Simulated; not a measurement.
# CdNi3N, PBE0: a self-consistent calculation at fixed positions

Program: an electronic-structure code (development build), plane waves with its own PAW datasets. The cell is a known structure type with other elements put in, then strained and with its atoms displaced. It was generated, and needn't be a real material.

## Input

Lengths are in Å, energies in eV and positions fractional. Keys for the starting density, mixing and convergence are left out.

```yaml
crystal:
  lattice:
    - [3.855595, -0.003243, 0.039673]
    - [-0.003243, 3.8119, 0.027521]
    - [0.039673, 0.027521, 3.932528]
  atoms:
    - { symbol: Cd, position: [0.048321, 0.02818, 0.979289] }
    - { symbol: Ni, position: [0.031604, 0.505514, 0.528057], spin: 2.0 }
    - { symbol: Ni, position: [0.534807, 0.99899, 0.478175], spin: 2.0 }
    - { symbol: Ni, position: [0.520386, 0.484592, 0.990932], spin: 2.0 }
    - { symbol: "N", position: [0.512655, 0.482646, 0.491395] }
kpoints:
  mp_grid: { grid: [5, 5, 5], shift: [0, 0, 0] }
magnetization:
  spin_polarized: true
scf:
  occupations: { method: fermi_dirac }
hamiltonian:
  pseudopotentials: { kind: paw }
  xc: pbe0
basis:
  ecutwfc: 420
```

## Result

- Free energy: -26155.1371 eV per cell, -5231.0274 eV per atom (its zero depends on the PAW datasets)
- Energy extrapolated to zero smearing: -26155.1321 eV per cell
- Valence electrons: 79
- k-points at the start of the run: 63
- Spin: collinear
- Total spin moment of the cell: about 1.3 μB

Electrons near each atom are the smooth valence density's integral over a sphere (radii in Å: Cd 1.40, Ni 1.38, N 1.02). The spheres may overlap, only waves up to 11 Å⁻¹ are summed, and the values aren't ionic charges. The spin moments are the program's own, from other spheres that don't overlap.

| Atom | Electrons | Spin moment, μB |
|---|---|---|
| Cd 1 | 18.96 | -0.02 |
| Ni 2 | 18.14 | 0.50 |
| Ni 3 | 18.16 | 0.47 |
| Ni 4 | 18.02 | 0.56 |
| N 5 | 5.10 | -0.20 |

Long-wave Fourier components of the smooth valence density, as its integral over the cell times exp(-iG·r), in electrons:

| h k l | d, Å | Re | Im |
|---|---|---|---|
| 0 0 1 | 3.932 | -3.25 | 3.28 |
| 1 0 0 | 3.855 | -3.99 | -2.11 |
| 0 1 0 | 3.812 | -3.62 | -3.99 |
| 1 0 1 | 2.781 | 3.43 | 2.44 |
| 0 1 1 | 2.756 | 2.60 | -6.71 |
| 1 0 -1 | 2.725 | 0.81 | -7.55 |
| 0 1 -1 | 2.717 | 1.97 | -0.60 |
| 1 -1 0 | 2.713 | 2.58 | -0.02 |
| 1 1 0 | 2.708 | 1.77 | -0.33 |
| 1 1 1 | 2.256 | 41.1 | -9.02 |
| 1 -1 1 | 2.237 | 41.6 | -6.40 |
| 1 -1 -1 | 2.229 | 40.8 | -9.15 |
| 1 1 -1 | 2.205 | 39.3 | -11.4 |
| 0 0 2 | 1.966 | 40.7 | 2.96 |

This state isn't known to be the ground state.
